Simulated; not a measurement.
# Li6Zn2Ag2, r2SCAN +U: a self-consistent calculation at fixed positions

Program: an electronic-structure code (development build), plane waves with its own PAW datasets. The cell is a known structure type with other elements put in, at an estimated volume. It was generated, and needn't be a real material.

## Input

Lengths are in Å, energies in eV and positions fractional. Keys for the starting density, mixing and convergence are left out.

```yaml
crystal:
  lattice:
    - [5.47544, 0.0, 0.0]
    - [-2.73772, 4.741871, 0.0]
    - [0.0, -3.161244, 5.214985]
  atoms:
    - { symbol: Li, position: [0.5375, 0.479, 0.7815] }
    - { symbol: Li, position: [0.3025, 0.84, 0.7815] }
    - { symbol: Li, position: [0.9415, 0.244, 0.7815] }
    - { symbol: Li, position: [0.4625, 0.521, 0.2185] }
    - { symbol: Li, position: [0.6975, 0.16, 0.2185] }
    - { symbol: Li, position: [0.0585, 0.756, 0.2185] }
    - { symbol: Zn, position: [0.3404, 0.6808, 0.0212] }
    - { symbol: Zn, position: [0.6596, 0.3192, 0.9788] }
    - { symbol: Ag, position: [0.1312, 0.2624, 0.3936] }
    - { symbol: Ag, position: [0.8688, 0.7376, 0.6064] }
kpoints:
  mp_grid: { grid: [4, 5, 4], shift: [0.5, 0.0, 0.5] }
magnetization:
  spin_polarized: false
scf:
  occupations: { method: fermi_dirac }
  lower_state_search: "off"
hamiltonian:
  pseudopotentials: { kind: paw }
  xc: r2scan
  hubbard:
    projectors: all-electron-ortho-atomic
    sites: [{ species: Ag, l: d, u_eff: 1.84 }]
basis:
  ecutwfc: 500
```

## Result

- Free energy: -23082.9871 eV per cell, -2308.2987 eV per atom (its zero depends on the PAW datasets)
- Energy extrapolated to zero smearing: -23082.9542 eV per cell
- Valence electrons: 80
- k-points at the start of the run: 40
- Spin: not polarised

Electrons near each atom are the smooth valence density's integral over a sphere (radii in Å: Li 1.40, Zn 1.40, Ag 1.40). The spheres may overlap, only waves up to 11 Å⁻¹ are summed, and the values aren't ionic charges.

| Atom | Electrons |
|---|---|
| Li 1 | 3.62 |
| Li 2 | 3.62 |
| Li 3 | 3.62 |
| Li 4 | 3.62 |
| Li 5 | 3.62 |
| Li 6 | 3.62 |
| Zn 7 | 11.62 |
| Zn 8 | 11.62 |
| Ag 9 | 18.16 |
| Ag 10 | 18.16 |

Eigenvalues of the Hubbard occupation matrices (for one spin):

- Ag 9 4d: 0.99 0.99 0.99 1.00 1.00
- Ag 10 4d: 0.99 0.99 0.99 1.00 1.00

Long-wave Fourier components of the smooth valence density, as its integral over the cell times exp(-iG·r), in electrons:

| h k l | d, Å | Re | Im |
|---|---|---|---|
| 0 0 1 | 5.215 | -2.02 | 0.00 |
| 0 1 -1 | 4.538 | 8.80 | 0.00 |
| 1 0 0 | 4.538 | 8.80 | 0.00 |
| 1 -1 0 | 4.538 | 8.80 | 0.00 |
| 0 1 0 | 4.055 | -12.4 | 0.00 |
| 1 0 -1 | 4.055 | -12.4 | 0.00 |
| 1 -1 1 | 4.055 | -12.4 | 0.00 |
| 0 1 -2 | 3.017 | -35.0 | 0.00 |
| 1 0 1 | 3.017 | -34.9 | 0.00 |
| 1 -1 -1 | 3.017 | -35.0 | 0.00 |
| 1 1 -1 | 2.738 | 34.6 | 0.00 |
| 1 -2 1 | 2.738 | 34.6 | 0.00 |
| 2 -1 0 | 2.738 | 34.6 | 0.00 |
| 0 1 1 | 2.612 | -16.5 | 0.00 |

This state isn't known to be the ground state.
